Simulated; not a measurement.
# TlAlF4, r2SCAN: a self-consistent calculation at fixed positions

Program: an electronic-structure code (development build), plane waves with its own PAW datasets. The cell is a known structure type with other elements put in, at an estimated volume, with no exact symmetry. It was generated, and needn't be a real material.

## Input

Lengths are in Å, energies in eV and positions fractional. Keys for the starting density, mixing and convergence are left out.

```yaml
crystal:
  lattice:
    - [3.47868447, -0.00437359, 0.00705627]
    - [-0.00437359, 3.49502326, 0.01832034]
    - [0.0124516, 0.03232701, 6.18960276]
  atoms:
    - { symbol: Tl, position: [0.004961, 0.939999, 0.941064] }
    - { symbol: Al, position: [0.54587, 0.504986, 0.52124] }
    - { symbol: F, position: [0.475004, 0.034408, 0.52198] }
    - { symbol: F, position: [0.955064, 0.513568, 0.511376] }
    - { symbol: F, position: [0.461597, 0.499825, 0.201227] }
    - { symbol: F, position: [0.448691, 0.499129, 0.772182] }
kpoints:
  mp_grid: { grid: [5, 5, 3], shift: [0.0, 0.5, 0.0] }
magnetization:
  spin_polarized: false
scf:
  occupations: { method: fermi_dirac, width: 0.0126 }
  lower_state_search: "off"
hamiltonian:
  pseudopotentials: { kind: paw }
  xc: r2scan
basis:
  ecutwfc: 500
```

## Result

- Free energy: -15242.8625 eV per cell, -2540.4771 eV per atom (its zero depends on the PAW datasets)
- Energy extrapolated to zero smearing: -15242.8625 eV per cell
- Valence electrons: 44
- k-points at the start of the run: 38
- Spin: not polarised

Electrons near each atom are the smooth valence density's integral over a sphere (radii in Å: Tl 1.40, Al 1.40, F 0.96). The spheres may overlap, only waves up to 11 Å⁻¹ are summed, and the values aren't ionic charges.

| Atom | Electrons |
|---|---|
| Tl 1 | 11.18 |
| Al 2 | 7.42 |
| F 3 | 6.90 |
| F 4 | 6.97 |
| F 5 | 6.72 |
| F 6 | 6.90 |

Long-wave Fourier components of the smooth valence density, as the integral over the cell of the density times exp(-iG·r), in electrons:

| h k l | d, Å | Re | Im |
|---|---|---|---|
| 0 0 1 | 6.189 | -1.96 | 5.74 |
| 0 1 0 | 3.495 | -5.23 | 2.09 |
| 1 0 0 | 3.479 | -4.22 | -2.51 |
| 0 0 2 | 3.095 | 6.62 | 0.64 |
| 0 1 1 | 3.057 | 3.50 | 5.60 |
| 1 0 1 | 3.038 | 5.21 | 0.37 |
| 0 1 -1 | 3.030 | 5.00 | 0.62 |
| 1 0 -1 | 3.027 | 4.15 | -3.72 |
| 1 -1 0 | 2.469 | 5.43 | -3.15 |
| 1 1 0 | 2.462 | 4.93 | 3.83 |
| 0 1 2 | 2.329 | 10.0 | 4.86 |
| 1 0 2 | 2.317 | 11.5 | 8.39 |
| 1 0 -2 | 2.308 | 11.7 | -2.50 |
| 0 1 -2 | 2.305 | 12.8 | -3.26 |

This state isn't known to be the ground state.
